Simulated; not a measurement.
# Tl10, PBE0: a self-consistent calculation at fixed positions

Program: an electronic-structure code (development build), plane waves with its own PAW datasets. The system is an isolated atom, molecule or cluster in a periodic box.

## Input

Lengths are in Å, energies in eV and positions fractional. Keys for the starting density, mixing and convergence are left out.

```yaml
crystal:
  lattice:
    - [13.250399, 0.0, 0.0]
    - [0.0, 12.71767, 0.0]
    - [0.0, 0.0, 12.383757]
  atoms:
    - { symbol: Tl, position: [0.513276092, 0.47387966, 0.549710427] }
    - { symbol: Tl, position: [0.732488753, 0.555263809, 0.649494707] }
    - { symbol: Tl, position: [0.38568143, 0.278717006, 0.447869492] }
    - { symbol: Tl, position: [0.633265524, 0.285226446, 0.412272919] }
    - { symbol: Tl, position: [0.419070321, 0.295013813, 0.713767731] }
    - { symbol: Tl, position: [0.6666654, 0.306250436, 0.67799396] }
    - { symbol: Tl, position: [0.480113915, 0.453747272, 0.286232269] }
    - { symbol: Tl, position: [0.267511247, 0.460817, 0.587077769] }
    - { symbol: Tl, position: [0.580160396, 0.721282994, 0.521134983] }
    - { symbol: Tl, position: [0.395527367, 0.659637829, 0.688853135] }
kpoints:
  mp_grid: { grid: [1, 1, 1], shift: [0, 0, 0] }
magnetization:
  spin_polarized: false
scf:
  occupations: { method: fermi_dirac }
hamiltonian:
  pseudopotentials: { kind: paw }
  xc: pbe0
basis:
  ecutwfc: 420
```

## Result

- Free energy: -114439.4075 eV per cell, -11443.9408 eV per atom (its zero depends on the PAW datasets)
- Valence electrons: 130
- k-points at the start of the run: 1
- Spin: not polarised

Electrons near each atom are the smooth valence density's integral over a sphere (radii in Å: Tl 1.40). The spheres may overlap, only waves up to 11 Å⁻¹ are summed, and the values aren't ionic charges.

| Atom | Electrons |
|---|---|
| Tl 1 | 11.31 |
| Tl 2 | 11.18 |
| Tl 3 | 11.22 |
| Tl 4 | 11.19 |
| Tl 5 | 11.19 |
| Tl 6 | 11.18 |
| Tl 7 | 11.17 |
| Tl 8 | 11.19 |
| Tl 9 | 11.17 |
| Tl 10 | 11.16 |

Long-wave Fourier components of the smooth valence density, as its integral over the cell times exp(-iG·r), in electrons:

| h k l | d, Å | Re | Im |
|---|---|---|---|
| 1 0 0 | 13.250 | -83.5 | 3.70 |
| 0 1 0 | 12.718 | -69.7 | -29.9 |
| 0 0 1 | 12.384 | -80.3 | 34.3 |
| 1 1 0 | 9.175 | 39.5 | 20.6 |
| 1 -1 0 | 9.175 | 42.8 | -18.3 |
| 1 0 1 | 9.047 | 49.6 | -16.3 |
| 1 0 -1 | 9.047 | 51.1 | 8.68 |
| 0 1 1 | 8.872 | 37.8 | -2.91 |
| 0 1 -1 | 8.872 | 45.7 | 34.7 |
| 1 1 1 | 7.372 | -12.5 | -6.27 |
| 1 1 -1 | 7.372 | -24.1 | -14.5 |
| 1 -1 1 | 7.372 | -29.4 | 7.98 |
| 1 -1 -1 | 7.372 | -26.7 | 6.82 |
| 2 0 0 | 6.625 | 9.72 | 2.00 |

This state isn't known to be the ground state.
